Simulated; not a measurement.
# Se6PdNb, r2SCAN0: a self-consistent calculation at fixed positions

Program: an electronic-structure code (development build), plane waves with its own PAW datasets. The cell is a known structure type with other elements put in, at an estimated volume. It was generated, and needn't be a real material.

## Input

Lengths are in Å, energies in eV and positions fractional. Keys for the starting density, mixing and convergence are left out.

```yaml
crystal:
  lattice:
    - [3.12543878, 5.41341194, 0.0]
    - [-3.12543878, 5.41341194, 0.0]
    - [0.0, -3.60894163, 5.76258971]
  atoms:
    - { symbol: Se, position: [0.244, 0.624, 0.775] }
    - { symbol: Se, position: [0.907, 0.244, 0.775] }
    - { symbol: Se, position: [0.624, 0.907, 0.775] }
    - { symbol: Se, position: [0.756, 0.376, 0.225] }
    - { symbol: Se, position: [0.093, 0.756, 0.225] }
    - { symbol: Se, position: [0.376, 0.093, 0.225] }
    - { symbol: Pd, position: [0.0, 0.0, 0.0] }
    - { symbol: Nb, position: [0.5, 0.5, 0.5] }
kpoints:
  mp_grid: { grid: [2, 2, 2], shift: [0, 0, 0] }
magnetization:
  spin_polarized: false
scf:
  occupations: { method: fermi_dirac, width: 0.0224 }
hamiltonian:
  pseudopotentials: { kind: paw }
  xc: r2scan0
basis:
  ecutwfc: 500
```

## Result

The hybrid ran on the mesh above. Its free energy and density were then corrected to a 4×4×3 mesh, by adding the change that an r2SCAN run showed between the two meshes.

- Free energy: -44409.6268 eV per cell, -5551.2033 eV per atom (its zero depends on the PAW datasets)
- Valence electrons: 127
- k-points at the start of the run: 4
- Spin: not polarised

Electrons near each atom are the smooth valence density's integral over a sphere (radii in Å: Se 1.40, Pd 1.40, Nb 1.40). The spheres may overlap, only waves up to 11 Å⁻¹ are summed, and the values aren't ionic charges.

| Atom | Electrons |
|---|---|
| Se 1 | 14.96 |
| Se 2 | 14.97 |
| Se 3 | 14.96 |
| Se 4 | 14.96 |
| Se 5 | 14.97 |
| Se 6 | 14.96 |
| Pd 7 | 18.03 |
| Nb 8 | 11.13 |

Long-wave Fourier components of the smooth valence density, as its integral over the cell times exp(-iG·r), in electrons:

| h k l | d, Å | Re | Im |
|---|---|---|---|
| 0 0 1 | 5.763 | 18.5 | 0.00 |
| 0 1 0 | 5.166 | 9.63 | 0.00 |
| 1 1 -1 | 5.166 | 9.61 | 0.00 |
| 1 0 0 | 5.166 | 9.62 | 0.00 |
| 0 1 -1 | 4.588 | 31.2 | 0.00 |
| 1 1 0 | 4.588 | 31.2 | 0.00 |
| 1 0 -1 | 4.588 | 31.2 | 0.00 |
| 0 1 1 | 3.377 | 14.7 | 0.00 |
| 1 0 1 | 3.377 | 14.7 | 0.00 |
| 1 1 -2 | 3.377 | 14.7 | 0.00 |
| 1 2 -1 | 3.125 | -13.4 | 0.00 |
| 1 -1 0 | 3.125 | -13.4 | 0.00 |
| 2 1 -1 | 3.125 | -13.4 | 0.00 |
| 1 1 1 | 2.914 | 3.41 | 0.00 |

This state isn't known to be the ground state.
